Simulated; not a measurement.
# NbI3, a composed functional: a self-consistent calculation at fixed positions

Program: an electronic-structure code (development build), plane waves with its own PAW datasets. The system is an isolated atom, molecule or cluster in a periodic box.

## Input

Lengths are in Å, energies in eV and positions fractional. Keys for the starting density, mixing and convergence are left out.

```yaml
crystal:
  lattice:
    - [12.579936, 0.0, 0.0]
    - [0.0, 15.390907, 0.0]
    - [0.0, 0.0, 15.486716]
  atoms:
    - { symbol: Nb, position: [0.563382989, 0.460774203, 0.486422924] }
    - { symbol: I, position: [0.436617011, 0.442805984, 0.645333838] }
    - { symbol: I, position: [0.544448937, 0.643126019, 0.433210517] }
    - { symbol: I, position: [0.462659919, 0.356873981, 0.354666162] }
kpoints:
  mp_grid: { grid: [1, 1, 1], shift: [0, 0, 0] }
magnetization:
  spin_polarized: false
scf:
  occupations: { method: fermi_dirac }
hamiltonian:
  pseudopotentials: { kind: paw }
  xc: { exchange: pbesol, correlation: pbesol, exx: { coeff: 0.27 } }
basis:
  ecutwfc: 420
```

## Result

- Free energy: -26894.6069 eV per cell, -6723.6517 eV per atom (its zero depends on the PAW datasets)
- Valence electrons: 64
- k-points at the start of the run: 1
- Spin: not polarised

Electrons near each atom are the smooth valence density's integral over a sphere (radii in Å: Nb 1.40, I 1.40). The spheres may overlap, only waves up to 11 Å⁻¹ are summed, and the values aren't ionic charges.

| Atom | Electrons |
|---|---|
| Nb 1 | 10.78 |
| I 2 | 15.03 |
| I 3 | 15.03 |
| I 4 | 15.04 |

Long-wave Fourier components of the smooth valence density, as its integral over the cell times exp(-iG·r), in electrons:

| h k l | d, Å | Re | Im |
|---|---|---|---|
| 0 0 1 | 15.487 | -48.0 | -7.84 |
| 0 1 0 | 15.391 | -48.4 | -8.83 |
| 1 0 0 | 12.580 | -58.3 | -1.05 |
| 0 1 1 | 10.917 | 35.8 | 3.64 |
| 0 1 -1 | 10.917 | 37.0 | 1.44 |
| 1 0 1 | 9.764 | 47.8 | 5.49 |
| 1 0 -1 | 9.764 | 39.5 | -10.2 |
| 1 1 0 | 9.740 | 36.4 | 9.07 |
| 1 -1 0 | 9.740 | 51.4 | -6.93 |
| 1 1 1 | 8.245 | -31.2 | -0.11 |
| 1 1 -1 | 8.245 | -24.5 | -0.78 |
| 1 -1 1 | 8.245 | -43.1 | 0.58 |
| 1 -1 -1 | 8.245 | -33.1 | 7.30 |
| 0 0 2 | 7.743 | 13.7 | 13.5 |

This state isn't known to be the ground state.
